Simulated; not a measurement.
# TlHo, a composed functional: a self-consistent calculation at fixed positions

Program: an electronic-structure code (development build), plane waves with its own PAW datasets. The cell is a known structure type with other elements put in, at an estimated volume. It was generated, and needn't be a real material.

## Input

Lengths are in Å, energies in eV and positions fractional. Keys for the starting density, mixing and convergence are left out.

```yaml
crystal:
  lattice:
    - [3.77393242, 0.0, 0.0]
    - [0.0, 3.77393242, 0.0]
    - [0.0, 0.0, 3.77393242]
  atoms:
    - { symbol: Tl, position: [0.5, 0.5, 0.5], spin: 0.0 }
    - { symbol: Ho, position: [0.0, 0.0, 0.0], spin: 4.0 }
kpoints:
  mp_grid: { grid: [3, 3, 3], shift: [0, 0, 0] }
magnetization:
  spin_polarized: true
scf:
  occupations: { method: fermi_dirac }
hamiltonian:
  pseudopotentials: { kind: paw }
  xc:
    exchange: pbe
    correlation: pbe
    exx: [{ coeff: 0.202, omega: 0.588 }, { coeff: 0.096 }]
basis:
  ecutwfc: 420
```

## Result

The hybrid ran on the mesh above. Its free energy and density were then corrected to a 5×5×5 mesh, by adding the change that a PBE run showed between the two meshes.

- Free energy: -22765.4818 eV per cell, -11382.7409 eV per atom (its zero depends on the PAW datasets)
- Valence electrons: 34
- Spin: collinear
- Total spin moment of the cell: about 4.2 μB

Electrons near each atom are the smooth valence density's integral over a sphere (radii in Å: Tl 1.40, Ho 1.40). The spheres may overlap, only waves up to 11 Å⁻¹ are summed, and the values aren't ionic charges. The spin moments are the program's own, from other spheres that don't overlap.

| Atom | Electrons | Spin moment, μB |
|---|---|---|
| Tl 1 | 11.46 | -0.02 |
| Ho 2 | 18.68 | 4.00 |

Long-wave Fourier components of the smooth valence density, as its integral over the cell times exp(-iG·r), in electrons:

| h k l | d, Å | Re | Im |
|---|---|---|---|
| 0 0 1 | 3.774 | 6.71 | 0.00 |
| 0 1 0 | 3.774 | 6.71 | 0.00 |
| 1 0 0 | 3.774 | 6.71 | 0.00 |
| 0 1 1 | 2.669 | 18.2 | 0.00 |
| 0 1 -1 | 2.669 | 18.2 | 0.00 |
| 1 0 1 | 2.669 | 18.2 | 0.00 |
| 1 0 -1 | 2.669 | 18.2 | 0.00 |
| 1 1 0 | 2.669 | 18.2 | 0.00 |
| 1 -1 0 | 2.669 | 18.2 | 0.00 |
| 1 1 1 | 2.179 | 5.92 | 0.00 |
| 1 1 -1 | 2.179 | 5.92 | 0.00 |
| 1 -1 1 | 2.179 | 5.92 | 0.00 |
| 1 -1 -1 | 2.179 | 5.92 | 0.00 |
| 0 0 2 | 1.887 | 12.0 | 0.00 |

This state isn't known to be the ground state. An open f shell has many self-consistent states, and a run often ends in a higher one.
